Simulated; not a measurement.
# Rb4F16Au4, r2SCAN: a self-consistent calculation at fixed positions

Program: an electronic-structure code (development build), plane waves with its own PAW datasets. The cell is strained, with displaced atoms. It was generated, and needn't be a real material.

## Input

Lengths are in Å, energies in eV and positions fractional. Keys for the starting density, mixing and convergence are left out.

```yaml
crystal:
  lattice:
    - [-3.2362, 8.832898, 5.640334]
    - [5.966185, -0.121989, -0.073141]
    - [2.992221, 3.049977, -5.932911]
  atoms:
    - { symbol: Rb, position: [0.124072, 0.247848, 0.623905] }
    - { symbol: Rb, position: [0.625812, 0.257487, 0.126834] }
    - { symbol: Rb, position: [0.377312, 0.7531, 0.87412] }
    - { symbol: Rb, position: [0.870191, 0.741752, 0.379377] }
    - { symbol: F, position: [0.390483, 0.284325, 0.150686] }
    - { symbol: F, position: [0.890765, 0.27224, 0.661786] }
    - { symbol: F, position: [0.13911, 0.45012, 0.900942] }
    - { symbol: F, position: [0.63807, 0.465173, 0.395563] }
    - { symbol: F, position: [0.229126, 0.95712, 0.988593] }
    - { symbol: F, position: [0.729779, 0.95466, 0.491494] }
    - { symbol: F, position: [0.48041, 0.780026, 0.237238] }
    - { symbol: F, position: [0.982166, 0.780801, 0.73883] }
    - { symbol: F, position: [0.355353, 0.538463, 0.589876] }
    - { symbol: F, position: [0.85884, 0.543782, 0.093958] }
    - { symbol: F, position: [0.109758, 0.712462, 0.342971] }
    - { symbol: F, position: [0.609258, 0.712507, 0.845061] }
    - { symbol: F, position: [0.016707, 0.210603, 0.266007] }
    - { symbol: F, position: [0.522437, 0.217209, 0.758859] }
    - { symbol: F, position: [0.266206, 0.035805, 0.512294] }
    - { symbol: F, position: [0.77731, 0.044751, 0.015401] }
    - { symbol: Au, position: [0.249814, 0.999856, 0.24625] }
    - { symbol: Au, position: [0.744842, 0.99985, 0.74781] }
    - { symbol: Au, position: [0.998078, 0.497872, 0.998505] }
    - { symbol: Au, position: [0.500223, 0.506703, 0.496267] }
kpoints:
  mp_grid: { grid: [2, 4, 3], shift: [0.0, 0.0, 0.0] }
magnetization:
  spin_polarized: false
scf:
  occupations: { method: fermi_dirac }
  lower_state_search: "off"
hamiltonian:
  pseudopotentials: { kind: paw }
  xc: r2scan
basis:
  ecutwfc: 500
```

## Result

- Free energy: -78721.3945 eV per cell, -3280.0581 eV per atom (its zero depends on the PAW datasets)
- Energy extrapolated to zero smearing: -78721.3944 eV per cell
- Valence electrons: 224
- k-points at the start of the run: 14
- Spin: not polarised

Electrons near each atom are the smooth valence density's integral over a sphere (radii in Å: Rb 1.40, F 0.96, Au 1.40). The spheres may overlap, only waves up to 11 Å⁻¹ are summed, and the values aren't ionic charges.

| Atom | Electrons |
|---|---|
| Rb 1 | 7.53 |
| Rb 2 | 7.52 |
| Rb 3 | 7.52 |
| Rb 4 | 7.52 |
| F 5 | 6.76 |
| F 6 | 6.76 |
| F 7 | 6.71 |
| F 8 | 6.73 |
| F 9 | 6.70 |
| F 10 | 6.70 |
| F 11 | 6.71 |
| F 12 | 6.70 |
| F 13 | 6.72 |
| F 14 | 6.72 |
| F 15 | 6.75 |
| F 16 | 6.78 |
| F 17 | 6.68 |
| F 18 | 6.69 |
| F 19 | 6.68 |
| F 20 | 6.68 |
| Au 21 | 18.24 |
| Au 22 | 18.29 |
| Au 23 | 17.99 |
| Au 24 | 18.08 |

Long-wave Fourier components of the smooth valence density, as its integral over the cell times exp(-iG·r), in electrons:

| h k l | d, Å | Re | Im |
|---|---|---|---|
| 1 0 0 | 10.364 | -0.11 | 0.49 |
| 0 0 1 | 6.644 | 0.15 | -0.24 |
| 1 0 -1 | 5.816 | 44.0 | -0.71 |
| 1 0 1 | 5.394 | 0.38 | 0.65 |
| 1 -1 -1 | 5.362 | -0.77 | -0.47 |
| 1 -1 0 | 5.276 | 0.81 | 0.92 |
| 0 1 0 | 5.250 | -0.35 | 0.60 |
| 2 0 0 | 5.182 | -0.04 | -0.84 |
| 0 1 1 | 5.161 | 0.42 | -0.29 |
| 2 -1 -1 | 4.444 | -1.55 | -0.25 |
| 2 -1 0 | 4.296 | -62.1 | -0.21 |
| 2 0 -1 | 4.261 | -0.65 | 1.17 |
| 1 1 0 | 4.254 | 0.51 | -2.03 |
| 1 1 1 | 4.120 | -60.0 | -2.56 |

This state isn't known to be the ground state.
